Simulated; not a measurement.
# Cu2Sb2, r2SCAN: a self-consistent calculation at fixed positions

Program: an electronic-structure code (development build), plane waves with its own PAW datasets. The cell is a known structure type with other elements put in, at an estimated volume. It was generated, and needn't be a real material.

## Input

Lengths are in Å, energies in eV and positions fractional. Keys for the starting density, mixing and convergence are left out.

```yaml
crystal:
  lattice:
    - [2.953844, 5.907688, 2.953844]
    - [2.953844, 0.0, 2.953844]
    - [-2.953844, 0.0, 2.953844]
  atoms:
    - { symbol: Cu, position: [0.0, 0.0, 0.0], spin: 1.0 }
    - { symbol: Cu, position: [0.5, 0.0, 0.5], spin: 1.0 }
    - { symbol: Sb, position: [0.25, 0.25, 0.0] }
    - { symbol: Sb, position: [0.75, 0.25, 0.5] }
kpoints:
  mp_grid: { grid: [3, 5, 4], shift: [0.0, 0.5, 0.0] }
magnetization:
  spin_polarized: true
scf:
  occupations: { method: fermi_dirac }
hamiltonian:
  pseudopotentials: { kind: paw }
  xc: r2scan
basis:
  ecutwfc: 500
```

## Result

- Free energy: -26259.3830 eV per cell, -6564.8457 eV per atom (its zero depends on the PAW datasets)
- Energy extrapolated to zero smearing: -26259.3395 eV per cell
- Valence electrons: 68
- k-points at the start of the run: 24
- Spin: collinear, with every site's spin moment under 0.01 μB

Electrons near each atom are the smooth valence density's integral over a sphere (radii in Å: Cu 1.40, Sb 1.40). The spheres may overlap, only waves up to 11 Å⁻¹ are summed, and the values aren't ionic charges.

| Atom | Electrons |
|---|---|
| Cu 1 | 18.56 |
| Cu 2 | 18.56 |
| Sb 3 | 13.19 |
| Sb 4 | 13.19 |

Long-wave Fourier components of the smooth valence density, as its integral over the cell times exp(-iG·r), in electrons:

| h k l | d, Å | Re | Im |
|---|---|---|---|
| 0 1 0 | 3.411 | 30.7 | -19.5 |
| 1 0 1 | 3.411 | 30.7 | -19.4 |
| 1 0 -1 | 3.411 | 30.7 | -19.4 |
| 2 1 0 | 3.411 | 30.7 | 19.5 |
| 2 0 0 | 2.954 | 11.4 | 0.00 |
| 1 1 1 | 2.954 | 11.4 | 0.00 |
| 1 1 -1 | 2.954 | 11.4 | 0.00 |
| 1 -1 1 | 2.089 | 35.9 | 0.00 |
| 1 -1 -1 | 2.089 | 35.9 | 0.00 |
| 0 0 2 | 2.089 | 35.9 | 0.00 |
| 2 2 0 | 2.089 | 35.9 | 0.00 |
| 3 1 1 | 2.089 | 35.9 | 0.00 |
| 3 1 -1 | 2.089 | 35.9 | 0.00 |
| 0 1 2 | 1.781 | 20.6 | -10.1 |

This state isn't known to be the ground state.
